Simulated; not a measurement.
# Ga2O4Cu2, a composed functional +U: a self-consistent calculation at fixed positions

Program: an electronic-structure code (development build), plane waves with its own PAW datasets. The cell matches entry 1537363 of the Crystallography Open Database, at 1.045 times its volume per atom.

## Input

Lengths are in Å, energies in eV and positions fractional. Keys for the starting density, mixing and convergence are left out.

```yaml
crystal:
  lattice:
    - [12.10784074, 0.0, 0.0]
    - [5.27425742, 2.97189041, 0.0]
    - [5.27425742, 1.38367495, 2.63012702]
  atoms:
    - { symbol: Ga, position: [0.25, 0.5, 0.5] }
    - { symbol: Ga, position: [0.75, 0.5, 0.5] }
    - { symbol: O, position: [0.055, 0.11, 0.11] }
    - { symbol: O, position: [0.555, 0.11, 0.11] }
    - { symbol: O, position: [0.445, 0.89, 0.89] }
    - { symbol: O, position: [0.945, 0.89, 0.89] }
    - { symbol: Cu, position: [0.0, 0.0, 0.0] }
    - { symbol: Cu, position: [0.5, 0.0, 0.0] }
kpoints:
  mp_grid: { grid: [4, 7, 7], shift: [0.5, 0.0, 0.0] }
magnetization:
  spin_polarized: true
scf:
  occupations: { method: fermi_dirac }
hamiltonian:
  pseudopotentials: { kind: paw }
  xc:
    exchange: { pbe: { weight: 1.0, kappa: 0.944, mu: 0.175 } }
    correlation: { pbe: 1.0 }
  hubbard:
    projectors: all-electron-ortho-atomic
    sites: [{ species: Cu, l: d, u_eff: 1.7 }]
basis:
  ecutwfc: 420
```

## Result

- Free energy: -22998.5147 eV per cell, -2874.8143 eV per atom (its zero depends on the PAW datasets)
- Energy extrapolated to zero smearing: -22998.5142 eV per cell
- Valence electrons: 88
- k-points at the start of the run: 56
- Spin: collinear, with every site's spin moment under 0.01 μB

Electrons near each atom are the smooth valence density's integral over a sphere (radii in Å: Ga 1.40, O 0.95, Cu 1.40). The spheres may overlap, only waves up to 11 Å⁻¹ are summed, and the values aren't ionic charges.

| Atom | Electrons |
|---|---|
| Ga 1 | 12.60 |
| Ga 2 | 12.60 |
| O 3 | 5.73 |
| O 4 | 5.73 |
| O 5 | 5.73 |
| O 6 | 5.73 |
| Cu 7 | 18.65 |
| Cu 8 | 18.65 |

Long-wave Fourier components of the smooth valence density, as its integral over the cell times exp(-iG·r), in electrons:

| h k l | d, Å | Re | Im |
|---|---|---|---|
| 2 1 1 | 5.788 | 1.38 | 0.00 |
| 4 2 2 | 2.894 | 37.0 | 0.00 |
| 2 0 0 | 2.630 | 23.0 | 0.00 |
| 0 0 1 | 2.630 | 23.0 | 0.00 |
| 0 1 0 | 2.630 | 23.0 | 0.00 |
| 2 1 0 | 2.544 | 46.1 | 0.00 |
| 2 0 1 | 2.544 | 46.1 | 0.00 |
| 0 1 1 | 2.544 | 46.1 | 0.00 |
| 4 1 1 | 2.269 | 27.2 | 0.00 |
| 2 1 2 | 2.269 | 27.2 | 0.00 |
| 2 2 1 | 2.269 | 27.2 | 0.00 |
| 4 2 1 | 2.112 | -3.04 | 0.00 |
| 4 1 2 | 2.112 | -3.04 | 0.00 |
| 2 2 2 | 2.112 | -3.04 | 0.00 |

This state isn't known to be the ground state.
